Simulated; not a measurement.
# B6Se3Ru6, a composed functional: a self-consistent calculation at fixed positions

Program: an electronic-structure code (development build), plane waves with its own PAW datasets. The cell is a slab in vacuum. It was generated, and needn't be a real material.

## Input

Lengths are in Å, energies in eV and positions fractional. Keys for the starting density, mixing and convergence are left out.

```yaml
crystal:
  lattice:
    - [5.404823, 0.0, 0.0]
    - [1.414656, 3.658549, 0.0]
    - [0.0, 0.0, 19.20467]
  atoms:
    - { symbol: B, position: [0.236112, 0.455016, 0.022879] }
    - { symbol: B, position: [0.916605, 0.518703, 0.205583] }
    - { symbol: B, position: [0.597321, 0.604476, 0.385078] }
    - { symbol: B, position: [0.49271, 0.79716, 0.176809] }
    - { symbol: B, position: [0.152587, 0.904367, 0.341562] }
    - { symbol: B, position: [0.902711, 0.064544, 0.544188] }
    - { symbol: Se, position: [0.808551, 0.056589, 0.091935] }
    - { symbol: Se, position: [0.555211, 0.185795, 0.281148] }
    - { symbol: Se, position: [0.273669, 0.339373, 0.457674] }
    - { symbol: Ru, position: [0.414514, 0.854208, 0.060093] }
    - { symbol: Ru, position: [0.090869, 0.935677, 0.238251] }
    - { symbol: Ru, position: [0.804017, 0.054084, 0.407643] }
    - { symbol: Ru, position: [0.263974, 0.398082, 0.141939] }
    - { symbol: Ru, position: [0.963914, 0.462549, 0.325318] }
    - { symbol: Ru, position: [0.666698, 0.667607, 0.510503] }
kpoints:
  mp_grid: { grid: [4, 5, 1], shift: [0.5, 0.5, 0.0] }
magnetization:
  spin_polarized: false
scf:
  occupations: { method: cold, width: 0.0949 }
  lower_state_search: "off"
hamiltonian:
  pseudopotentials: { kind: paw }
  xc: { exchange: r2scan, correlation: pbesol }
basis:
  ecutwfc: 500
```

## Result

- Free energy: -52768.4674 eV per cell, -3517.8978 eV per atom (its zero depends on the PAW datasets)
- Energy extrapolated to zero smearing: -52768.4699 eV per cell
- Valence electrons: 162
- k-points at the start of the run: 10
- Spin: not polarised

Electrons near each atom are the smooth valence density's integral over a sphere (radii in Å: B 1.15, Se 1.40, Ru 1.40). The spheres may overlap, only waves up to 11 Å⁻¹ are summed, and the values aren't ionic charges.

| Atom | Electrons |
|---|---|
| B 1 | 2.38 |
| B 2 | 2.78 |
| B 3 | 2.67 |
| B 4 | 2.56 |
| B 5 | 3.02 |
| B 6 | 2.15 |
| Se 7 | 14.83 |
| Se 8 | 14.85 |
| Se 9 | 14.78 |
| Ru 10 | 15.11 |
| Ru 11 | 15.45 |
| Ru 12 | 15.30 |
| Ru 13 | 15.27 |
| Ru 14 | 15.46 |
| Ru 15 | 14.81 |

Long-wave Fourier components of the smooth valence density, as its integral over the cell times exp(-iG·r), in electrons:

| h k l | d, Å | Re | Im |
|---|---|---|---|
| 0 0 1 | 19.205 | -17.1 | -93.3 |
| 0 0 2 | 9.602 | 10.4 | -4.22 |
| 0 0 3 | 6.402 | -11.5 | -26.5 |
| 1 0 0 | 5.041 | 0.63 | 3.21 |
| 1 0 1 | 4.876 | -9.48 | -27.1 |
| 1 0 -1 | 4.876 | -2.63 | -9.16 |
| 0 0 4 | 4.801 | 7.47 | -17.7 |
| 1 0 2 | 4.463 | -29.7 | 17.7 |
| 1 0 -2 | 4.463 | -5.13 | -3.38 |
| 1 0 3 | 3.961 | 8.04 | 15.1 |
| 1 0 -3 | 3.961 | 4.64 | 3.01 |
| 0 0 5 | 3.841 | -30.2 | -19.3 |
| 0 1 0 | 3.659 | 10.6 | -13.0 |
| 1 1 0 | 3.653 | -5.51 | 16.9 |

This state isn't known to be the ground state.
